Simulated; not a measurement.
# Cl8Be4, r2SCAN: a self-consistent calculation at fixed positions

Program: an electronic-structure code (development build), plane waves with its own PAW datasets. The cell is strained, with displaced atoms. It was generated, and needn't be a real material.

## Input

Lengths are in Å, energies in eV and positions fractional. Keys for the starting density, mixing and convergence are left out.

```yaml
crystal:
  lattice:
    - [-2.642781, -4.830618, 7.695843]
    - [5.222988, 0.033642, -5.0e-05]
    - [2.642683, 4.854241, 2.580022]
  atoms:
    - { symbol: Cl, position: [0.434012, 0.110368, 0.679263] }
    - { symbol: Cl, position: [0.946914, 0.074526, 0.155381] }
    - { symbol: Cl, position: [0.068572, 0.881974, 0.830556] }
    - { symbol: Cl, position: [0.574848, 0.893453, 0.350824] }
    - { symbol: Cl, position: [0.303814, 0.358687, 0.045287] }
    - { symbol: Cl, position: [0.800014, 0.301684, 0.579594] }
    - { symbol: Cl, position: [0.196571, 0.693621, 0.392775] }
    - { symbol: Cl, position: [0.715844, 0.663596, 0.915794] }
    - { symbol: Be, position: [0.134287, 0.994176, 0.116531] }
    - { symbol: Be, position: [0.63785, 0.009434, 0.629963] }
    - { symbol: Be, position: [0.376235, 0.031695, 0.373679] }
    - { symbol: Be, position: [0.868413, 0.010619, 0.929318] }
kpoints:
  mp_grid: { grid: [2, 4, 4], shift: [0.0, 0.5, 0.5] }
magnetization:
  spin_polarized: false
scf:
  occupations: { method: fermi_dirac }
  lower_state_search: "off"
hamiltonian:
  pseudopotentials: { kind: paw }
  xc: r2scan
basis:
  ecutwfc: 500
```

## Result

- Free energy: -9058.4023 eV per cell, -754.8669 eV per atom (its zero depends on the PAW datasets)
- Energy extrapolated to zero smearing: -9058.4023 eV per cell
- Valence electrons: 64
- k-points at the start of the run: 16
- Spin: not polarised

Electrons near each atom are the smooth valence density's integral over a sphere (radii in Å: Cl 1.28, Be 1.31). The spheres may overlap, only waves up to 11 Å⁻¹ are summed, and the values aren't ionic charges.

| Atom | Electrons |
|---|---|
| Cl 1 | 6.27 |
| Cl 2 | 6.55 |
| Cl 3 | 6.29 |
| Cl 4 | 6.30 |
| Cl 5 | 6.29 |
| Cl 6 | 6.40 |
| Cl 7 | 6.38 |
| Cl 8 | 6.33 |
| Be 9 | 2.91 |
| Be 10 | 2.82 |
| Be 11 | 2.17 |
| Be 12 | 3.37 |

Long-wave Fourier components of the smooth valence density, as the integral over the cell of the density times exp(-iG·r), in electrons:

| h k l | d, Å | Re | Im |
|---|---|---|---|
| 1 0 0 | 9.056 | 0.87 | 0.05 |
| 0 0 1 | 5.469 | 1.45 | 1.14 |
| 1 0 -1 | 4.831 | 11.4 | -0.53 |
| 1 -1 -1 | 4.620 | 10.2 | -0.76 |
| 0 1 0 | 4.570 | 11.3 | 1.26 |
| 1 0 1 | 4.545 | 2.46 | -2.31 |
| 0 1 1 | 4.540 | 0.57 | 0.23 |
| 2 0 0 | 4.528 | -3.38 | -0.27 |
| 1 -1 0 | 4.517 | 0.67 | -1.04 |
| 2 -1 -1 | 3.790 | 2.70 | 1.79 |
| 1 1 0 | 3.749 | 1.56 | 2.29 |
| 2 -1 0 | 3.663 | -0.91 | -0.53 |
| 1 1 1 | 3.663 | 0.58 | -0.31 |
| 2 0 -1 | 3.612 | 1.21 | 2.05 |

This state isn't known to be the ground state.
